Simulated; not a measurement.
# CoSe4SnCu2, r2SCAN: a self-consistent calculation at fixed positions

Program: an electronic-structure code (development build), plane waves with its own PAW datasets. The cell is a slab in vacuum. It was generated, and needn't be a real material.

## Input

Lengths are in Å, energies in eV and positions fractional. Keys for the starting density, mixing and convergence are left out.

```yaml
crystal:
  lattice:
    - [5.746769, 0.0, 0.0]
    - [2.914909, 10.38001, 0.0]
    - [0.0, 0.0, 15.479702]
  atoms:
    - { symbol: Co, position: [0.826749, 0.364861, 0.164432] }
    - { symbol: Se, position: [0.272115, 0.920848, 0.092078] }
    - { symbol: Se, position: [0.072121, 0.326895, 0.040815] }
    - { symbol: Se, position: [0.696359, 0.172498, 0.201466] }
    - { symbol: Se, position: [0.452166, 0.560245, 0.149609] }
    - { symbol: Sn, position: [0.436389, 0.137952, 0.068323] }
    - { symbol: Cu, position: [0.238857, 0.519774, 0.013629] }
    - { symbol: Cu, position: [0.646606, 0.744684, 0.114534] }
kpoints:
  mp_grid: { grid: [3, 2, 1], shift: [0.0, 0.5, 0.0] }
magnetization:
  spin_polarized: false
scf:
  occupations: { method: fermi_dirac }
  lower_state_search: "off"
hamiltonian:
  pseudopotentials: { kind: paw }
  xc: r2scan
basis:
  ecutwfc: 500
```

## Result

- Free energy: -46339.7020 eV per cell, -5792.4628 eV per atom (its zero depends on the PAW datasets)
- Energy extrapolated to zero smearing: -46339.5841 eV per cell
- Valence electrons: 133
- k-points at the start of the run: 3
- Spin: not polarised

Electrons near each atom are the smooth valence density's integral over a sphere (radii in Å: Co 1.39, Se 1.40, Sn 1.40, Cu 1.40). The spheres may overlap, only waves up to 11 Å⁻¹ are summed, and the values aren't ionic charges.

| Atom | Electrons |
|---|---|
| Co 1 | 16.17 |
| Se 2 | 14.82 |
| Se 3 | 15.05 |
| Se 4 | 14.86 |
| Se 5 | 14.85 |
| Sn 6 | 12.10 |
| Cu 7 | 18.05 |
| Cu 8 | 18.04 |

Long-wave Fourier components of the smooth valence density, as its integral over the cell times exp(-iG·r), in electrons:

| h k l | d, Å | Re | Im |
|---|---|---|---|
| 0 0 1 | 15.480 | 96.1 | -74.4 |
| 0 1 0 | 10.380 | -21.9 | -15.9 |
| 0 1 1 | 8.621 | -28.2 | -0.02 |
| 0 1 -1 | 8.621 | -8.18 | -13.6 |
| 0 0 2 | 7.740 | 23.0 | -88.7 |
| 0 1 2 | 6.205 | -11.1 | 12.0 |
| 0 1 -2 | 6.205 | -8.04 | -2.94 |
| 1 1 0 | 5.544 | 0.22 | -15.3 |
| 1 0 0 | 5.533 | -20.3 | -5.56 |
| 1 1 1 | 5.220 | -26.9 | -22.3 |
| 1 1 -1 | 5.220 | 4.97 | 1.57 |
| 1 0 1 | 5.210 | 5.90 | -1.62 |
| 1 0 -1 | 5.210 | -28.4 | -37.9 |
| 0 2 0 | 5.190 | -2.15 | 0.81 |

This state isn't known to be the ground state.
